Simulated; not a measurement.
# RhF6O2, PBE: a self-consistent calculation at fixed positions

Program: an electronic-structure code (development build), plane waves with its own PAW datasets. The cell is disordered. It was generated, and needn't be a real material.

## Input

Lengths are in Å, energies in eV and positions fractional. Keys for the starting density, mixing and convergence are left out.

```yaml
crystal:
  lattice:
    - [5.587596, 0.140511, 0.70265]
    - [-0.66746, 5.29952, 0.167592]
    - [0.783579, -0.320455, 4.302241]
  atoms:
    - { symbol: Rh, position: [0.133634, 0.781749, 0.529051] }
    - { symbol: F, position: [0.49655, 0.361227, 0.672375] }
    - { symbol: F, position: [0.666488, 0.760949, 0.393626] }
    - { symbol: O, position: [0.487663, 0.43297, 0.188134] }
    - { symbol: O, position: [0.163249, 0.152251, 0.047135] }
    - { symbol: F, position: [0.770956, 0.114713, 0.602215] }
    - { symbol: F, position: [0.874244, 0.426005, 0.205023] }
    - { symbol: F, position: [0.456175, 0.720482, 0.885948] }
    - { symbol: F, position: [0.553009, 0.049911, 0.092639] }
kpoints:
  mp_grid: { grid: [4, 4, 4], shift: [0.5, 0.0, 0.0] }
magnetization:
  spin_polarized: false
scf:
  occupations: { method: fermi_dirac }
  lower_state_search: "off"
hamiltonian:
  pseudopotentials: { kind: paw }
  xc: pbe
total_charge: -1
basis:
  ecutwfc: 420
```

## Result

- Free energy: -12355.1259 eV per cell, -1372.7918 eV per atom (its zero depends on the PAW datasets)
- Energy extrapolated to zero smearing: -12354.8035 eV per cell
- Valence electrons: 72
- k-points at the start of the run: 32
- Spin: not polarised

Electrons near each atom are the smooth valence density's integral over a sphere (radii in Å: Rh 1.40, F 0.96, O 0.95). The spheres may overlap, only waves up to 11 Å⁻¹ are summed, and the values aren't ionic charges.

| Atom | Electrons |
|---|---|
| Rh 1 | 15.36 |
| F 2 | 6.42 |
| F 3 | 6.46 |
| O 4 | 5.06 |
| O 5 | 5.11 |
| F 6 | 6.44 |
| F 7 | 6.44 |
| F 8 | 6.46 |
| F 9 | 6.42 |

Long-wave Fourier components of the smooth valence density, as its integral over the cell times exp(-iG·r), in electrons:

| h k l | d, Å | Re | Im |
|---|---|---|---|
| 1 0 0 | 5.361 | -9.62 | 1.25 |
| 0 1 0 | 5.316 | 1.42 | 5.97 |
| 0 0 1 | 4.183 | -7.20 | -3.71 |
| 1 -1 0 | 3.935 | -4.70 | -3.95 |
| 1 0 1 | 3.900 | -4.84 | -4.65 |
| 1 1 0 | 3.632 | 11.5 | 2.48 |
| 0 1 -1 | 3.349 | 1.24 | -16.4 |
| 1 -1 1 | 3.294 | 0.78 | 7.63 |
| 0 1 1 | 3.229 | -3.20 | -8.67 |
| 1 1 1 | 3.013 | -20.0 | -0.84 |
| 1 0 -1 | 2.909 | -14.6 | 0.13 |
| 2 0 0 | 2.680 | 6.61 | -10.7 |
| 0 2 0 | 2.658 | -10.3 | 2.83 |
| 2 0 1 | 2.635 | 9.61 | 9.86 |

This state isn't known to be the ground state.
